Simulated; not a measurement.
# Ba6Sn2O2, a composed functional: a self-consistent calculation at fixed positions

Program: an electronic-structure code (development build), plane waves with its own PAW datasets. The cell is a known structure type with other elements put in, at an estimated volume, with no exact symmetry. It was generated, and needn't be a real material.

## Input

Lengths are in Å, energies in eV and positions fractional. Keys for the starting density, mixing and convergence are left out.

```yaml
crystal:
  lattice:
    - [-0.01683824, 7.83689151, 0.01414996]
    - [7.8568498, -0.01683824, -0.00928972]
    - [3.92657551, 3.90001981, -5.54865947]
  atoms:
    - { symbol: Ba, position: [0.254558, 0.219568, 0.512509] }
    - { symbol: Ba, position: [0.741398, 0.760885, 0.508135] }
    - { symbol: Ba, position: [0.279894, 0.267027, 0.966975] }
    - { symbol: Ba, position: [0.252989, 0.737319, 0.007182] }
    - { symbol: Ba, position: [0.734897, 0.735898, 0.032359] }
    - { symbol: Ba, position: [0.768491, 0.268681, 0.969473] }
    - { symbol: Sn, position: [0.238188, 0.750278, 0.494135] }
    - { symbol: Sn, position: [0.748788, 0.260163, 0.494076] }
    - { symbol: O, position: [0.996617, 0.00323, 0.992699] }
    - { symbol: O, position: [0.515191, 0.530347, 0.979608] }
kpoints:
  mp_grid: { grid: [3, 3, 3], shift: [0.5, 0.0, 0.5] }
magnetization:
  spin_polarized: false
scf:
  occupations: { method: fermi_dirac }
  lower_state_search: "off"
hamiltonian:
  pseudopotentials: { kind: paw }
  xc: { exchange: r2scan, correlation: pbe }
basis:
  ecutwfc: 500
```

## Result

- Free energy: -49007.9414 eV per cell, -4900.7941 eV per atom (its zero depends on the PAW datasets)
- Energy extrapolated to zero smearing: -49007.9375 eV per cell
- Valence electrons: 100
- k-points at the start of the run: 14
- Spin: not polarised

Electrons near each atom are the smooth valence density's integral over a sphere (radii in Å: Ba 1.40, Sn 1.40, O 0.95). The spheres may overlap, only waves up to 11 Å⁻¹ are summed, and the values aren't ionic charges.

| Atom | Electrons |
|---|---|
| Ba 1 | 7.36 |
| Ba 2 | 7.37 |
| Ba 3 | 7.36 |
| Ba 4 | 7.37 |
| Ba 5 | 7.38 |
| Ba 6 | 7.36 |
| Sn 7 | 12.18 |
| Sn 8 | 12.18 |
| O 9 | 5.62 |
| O 10 | 5.65 |

Long-wave Fourier components of the smooth valence density, as the integral over the cell of the density times exp(-iG·r), in electrons:

| h k l | d, Å | Re | Im |
|---|---|---|---|
| 0 1 1 | 6.420 | 0.97 | 0.56 |
| 1 0 0 | 6.413 | -1.14 | 0.79 |
| 0 1 0 | 6.406 | -1.66 | 1.22 |
| 1 0 1 | 6.392 | -0.08 | 0.06 |
| 1 -1 0 | 5.560 | 1.07 | -1.47 |
| 0 0 1 | 5.551 | 0.81 | 2.05 |
| 1 1 1 | 5.537 | 1.21 | -1.03 |
| 1 -1 -1 | 3.937 | 20.5 | 1.22 |
| 0 2 1 | 3.928 | 20.1 | -1.53 |
| 1 1 0 | 3.922 | 20.6 | -2.39 |
| 1 -1 1 | 3.920 | 20.6 | 4.42 |
| 2 0 1 | 3.918 | 20.4 | 3.66 |
| 1 1 2 | 3.918 | 20.6 | 3.65 |
| 1 -2 -1 | 3.357 | -1.27 | -0.71 |

This state isn't known to be the ground state.
